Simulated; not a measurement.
# Cr2F6Na2, PBE +U: a self-consistent calculation at fixed positions

Program: an electronic-structure code (development build), plane waves with its own PAW datasets. The cell is a known structure type with other elements put in, at an estimated volume. It was generated, and needn't be a real material.

## Input

Lengths are in Å, energies in eV and positions fractional. Keys for the starting density, mixing and convergence are left out.

```yaml
crystal:
  lattice:
    - [4.31628066, 0.0, 0.0]
    - [0.0, 4.31628066, 0.0]
    - [0.0, 0.0, 8.63256131]
  atoms:
    - { symbol: Cr, position: [0.0, 0.0, 0.0], spin: 4.0 }
    - { symbol: Cr, position: [0.0, 0.0, 0.5], spin: 4.0 }
    - { symbol: F, position: [0.5, 0.0, 0.0] }
    - { symbol: F, position: [0.5, 0.0, 0.5] }
    - { symbol: F, position: [0.0, 0.5, 0.0] }
    - { symbol: F, position: [0.0, 0.5, 0.5] }
    - { symbol: F, position: [0.0, 0.0, 0.25] }
    - { symbol: F, position: [0.0, 0.0, 0.75] }
    - { symbol: Na, position: [0.5, 0.5, 0.25] }
    - { symbol: Na, position: [0.5, 0.5, 0.75] }
kpoints:
  mp_grid: { grid: [4, 4, 2], shift: [0.5, 0.5, 0.0] }
magnetization:
  spin_polarized: true
scf:
  occupations: { method: fermi_dirac }
hamiltonian:
  pseudopotentials: { kind: paw }
  xc: pbe
  hubbard:
    projectors: all-electron-ortho-atomic
    sites: [{ species: Cr, l: d, u_eff: 1.9 }]
basis:
  ecutwfc: 420
```

## Result

- Free energy: -14583.4318 eV per cell, -1458.3432 eV per atom (its zero depends on the PAW datasets)
- Energy extrapolated to zero smearing: -14583.4037 eV per cell
- Valence electrons: 88
- k-points at the start of the run: 6
- Spin: collinear
- Total spin moment of the cell: about 8.0 μB

Electrons near each atom are the smooth valence density's integral over a sphere (radii in Å: Cr 1.40, F 0.96, Na 1.40). The spheres may overlap, only waves up to 11 Å⁻¹ are summed, and the values aren't ionic charges. The spin moments are the program's own, from other spheres that don't overlap.

| Atom | Electrons | Spin moment, μB |
|---|---|---|
| Cr 1 | 13.00 | 3.33 |
| Cr 2 | 13.00 | 3.33 |
| F 3 | 6.68 | 0.01 |
| F 4 | 6.68 | 0.01 |
| F 5 | 6.68 | 0.01 |
| F 6 | 6.68 | 0.01 |
| F 7 | 6.68 | 0.00 |
| F 8 | 6.68 | 0.00 |
| Na 9 | 8.04 | 0.00 |
| Na 10 | 8.04 | 0.00 |

Long-wave Fourier components of the smooth valence density, as its integral over the cell times exp(-iG·r), in electrons:

| h k l | d, Å | Re | Im |
|---|---|---|---|
| 0 1 0 | 4.316 | 20.1 | 0.00 |
| 1 0 0 | 4.316 | 20.1 | 0.00 |
| 0 0 2 | 4.316 | 20.1 | 0.00 |
| 1 1 0 | 3.052 | 21.0 | 0.00 |
| 1 -1 0 | 3.052 | 21.0 | 0.00 |
| 0 1 2 | 3.052 | 21.1 | 0.00 |
| 0 1 -2 | 3.052 | 21.1 | 0.00 |
| 1 0 2 | 3.052 | 21.1 | 0.00 |
| 1 0 -2 | 3.052 | 21.1 | 0.00 |
| 1 1 2 | 2.492 | -25.0 | 0.00 |
| 1 1 -2 | 2.492 | -25.0 | 0.00 |
| 1 -1 2 | 2.492 | -25.0 | 0.00 |
| 1 -1 -2 | 2.492 | -25.0 | 0.00 |
| 0 2 0 | 2.158 | 51.7 | 0.00 |

This state isn't known to be the ground state.
